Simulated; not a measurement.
# O6La2Mo, a composed functional: a self-consistent calculation at fixed positions

Program: an electronic-structure code (development build), plane waves with its own PAW datasets. The cell is disordered. It was generated, and needn't be a real material.

## Input

Lengths are in Å, energies in eV and positions fractional. Keys for the starting density, mixing and convergence are left out.

```yaml
crystal:
  lattice:
    - [5.047034, -0.360737, -0.820982]
    - [0.567008, 5.658694, -0.43393]
    - [0.89324, 0.244168, 5.043281]
  atoms:
    - { symbol: O, position: [0.50379, 0.973199, 0.274846] }
    - { symbol: O, position: [0.253329, 0.181263, 0.181508] }
    - { symbol: O, position: [0.926682, 0.76594, 0.604459] }
    - { symbol: O, position: [0.096925, 0.254919, 0.588468] }
    - { symbol: O, position: [0.106195, 0.583185, 0.917574] }
    - { symbol: O, position: [0.997287, 0.291108, 0.977433] }
    - { symbol: La, position: [0.441894, 0.917593, 0.773041] }
    - { symbol: La, position: [0.617225, 0.464756, 0.303579] }
    - { symbol: Mo, position: [0.942786, 0.911879, 0.166447] }
kpoints:
  mp_grid: { grid: [4, 3, 4], shift: [0.5, 0.5, 0.0] }
magnetization:
  spin_polarized: false
scf:
  occupations: { method: fermi_dirac }
  lower_state_search: "off"
hamiltonian:
  pseudopotentials: { kind: paw }
  xc: { exchange: r2scan, correlation: pbesol }
basis:
  ecutwfc: 500
```

## Result

- Free energy: -20933.1667 eV per cell, -2325.9074 eV per atom (its zero depends on the PAW datasets)
- Energy extrapolated to zero smearing: -20933.0345 eV per cell
- Valence electrons: 72
- k-points at the start of the run: 24
- Spin: not polarised

Electrons near each atom are the smooth valence density's integral over a sphere (radii in Å: O 0.95, La 1.40, Mo 1.40). The spheres may overlap, only waves up to 11 Å⁻¹ are summed, and the values aren't ionic charges.

| Atom | Electrons |
|---|---|
| O 1 | 5.60 |
| O 2 | 5.50 |
| O 3 | 5.48 |
| O 4 | 5.38 |
| O 5 | 5.42 |
| O 6 | 5.42 |
| La 7 | 8.09 |
| La 8 | 8.04 |
| Mo 9 | 12.22 |

Long-wave Fourier components of the smooth valence density, as its integral over the cell times exp(-iG·r), in electrons:

| h k l | d, Å | Re | Im |
|---|---|---|---|
| 0 1 0 | 5.699 | 11.0 | 1.65 |
| 0 0 1 | 5.127 | 6.59 | -9.76 |
| 1 0 0 | 5.122 | 12.0 | -3.12 |
| 1 1 0 | 3.888 | -10.8 | -1.77 |
| 0 1 -1 | 3.832 | 5.15 | 4.84 |
| 0 1 1 | 3.791 | -2.54 | -6.82 |
| 1 -1 0 | 3.735 | 5.47 | -1.09 |
| 1 0 1 | 3.644 | 11.9 | 0.35 |
| 1 0 -1 | 3.604 | 1.19 | -7.82 |
| 1 1 1 | 3.100 | 3.33 | -3.62 |
| 1 1 -1 | 3.096 | -1.20 | 7.27 |
| 1 -1 1 | 3.041 | -10.9 | -7.44 |
| 1 -1 -1 | 2.997 | 2.19 | 15.4 |
| 0 2 0 | 2.849 | -0.36 | 9.00 |

This state isn't known to be the ground state.
